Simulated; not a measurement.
# Be3S3Ni2Si6Y2, a composed functional +U: a self-consistent calculation at fixed positions

Program: an electronic-structure code (development build), plane waves with its own PAW datasets. The cell is a stack of two films. It was generated, and needn't be a real material.

## Input

Lengths are in Å, energies in eV and positions fractional. Keys for the starting density, mixing and convergence are left out.

```yaml
crystal:
  lattice:
    - [3.8127, 0.053045, 0.00899]
    - [-0.936494, -3.622757, 0.012439]
    - [0.049026, -0.08373, 20.736595]
  atoms:
    - { symbol: Be, position: [0.781879, 0.438838, 0.040013] }
    - { symbol: Be, position: [0.453886, 0.784346, 0.151446] }
    - { symbol: Be, position: [0.128487, 0.103993, 0.261426] }
    - { symbol: S, position: [0.449046, 0.782957, 0.067296] }
    - { symbol: S, position: [0.136128, 0.117574, 0.178852] }
    - { symbol: S, position: [0.80115, 0.441092, 0.289194] }
    - { symbol: Ni, position: [0.242521, 0.737656, 0.65672], spin: 2.0 }
    - { symbol: Si, position: [0.234902, 0.226984, 0.590825] }
    - { symbol: "Y", position: [0.739349, 0.224952, 0.723604] }
    - { symbol: Si, position: [0.741467, 0.735726, 0.585761] }
    - { symbol: Si, position: [0.750513, 0.726766, 0.87608] }
    - { symbol: Ni, position: [0.244849, 0.724969, 0.374419], spin: 2.0 }
    - { symbol: Si, position: [0.248437, 0.73281, 0.797788] }
    - { symbol: "Y", position: [0.253354, 0.241106, 0.928867] }
    - { symbol: Si, position: [0.253661, 0.245715, 0.440453] }
    - { symbol: Si, position: [0.745866, 0.733191, 0.433139] }
kpoints:
  mp_grid: { grid: [5, 5, 1], shift: [0.5, 0.0, 0.0] }
magnetization:
  spin_polarized: true
scf:
  occupations: { method: fermi_dirac }
hamiltonian:
  pseudopotentials: { kind: paw }
  xc: { exchange: { b88: 0.7, slater: 0.3 }, correlation: vwn5 }
  hubbard:
    projectors: all-electron-ortho-atomic
    sites: [{ species: Ni, l: d, u_eff: 3.23 }]
basis:
  ecutwfc: 420
```

## Result

- Free energy: -26247.7085 eV per cell, -1640.4818 eV per atom (its zero depends on the PAW datasets)
- Energy extrapolated to zero smearing: -26247.6024 eV per cell
- Valence electrons: 106
- k-points at the start of the run: 13
- Spin: collinear, with every site's spin moment under 0.01 μB

Electrons near each atom are the smooth valence density's integral over a sphere (radii in Å: Be 1.31, S 1.32, Ni 1.38, Si 1.40, Y 1.40). The spheres may overlap, only waves up to 11 Å⁻¹ are summed, and the values aren't ionic charges.

| Atom | Electrons |
|---|---|
| Be 1 | 1.61 |
| Be 2 | 2.48 |
| Be 3 | 2.54 |
| S 4 | 5.60 |
| S 5 | 5.67 |
| S 6 | 5.33 |
| Ni 7 | 18.10 |
| Si 8 | 3.57 |
| Y 9 | 8.98 |
| Si 10 | 3.48 |
| Si 11 | 3.54 |
| Ni 12 | 17.99 |
| Si 13 | 3.37 |
| Y 14 | 9.07 |
| Si 15 | 3.52 |
| Si 16 | 3.57 |

Long-wave Fourier components of the smooth valence density, as its integral over the cell times exp(-iG·r), in electrons:

| h k l | d, Å | Re | Im |
|---|---|---|---|
| 0 0 1 | 20.736 | -15.1 | 7.60 |
| 0 0 2 | 10.368 | -10.4 | 2.17 |
| 0 0 3 | 6.912 | 28.9 | -6.86 |
| 0 0 4 | 5.184 | -26.0 | 18.8 |
| 0 0 5 | 4.147 | 1.21 | -0.26 |
| 1 0 0 | 3.678 | 0.76 | -30.1 |
| 1 0 1 | 3.626 | -4.69 | 8.39 |
| 1 0 -1 | 3.617 | -2.00 | 12.3 |
| 0 1 0 | 3.609 | -2.45 | 19.7 |
| 0 1 1 | 3.561 | 6.49 | -17.3 |
| 0 1 -1 | 3.551 | 1.66 | -20.3 |
| 1 0 2 | 3.474 | -1.76 | -1.36 |
| 1 0 -2 | 3.459 | -7.37 | -4.52 |
| 0 0 6 | 3.456 | -0.01 | -9.07 |

This state isn't known to be the ground state.
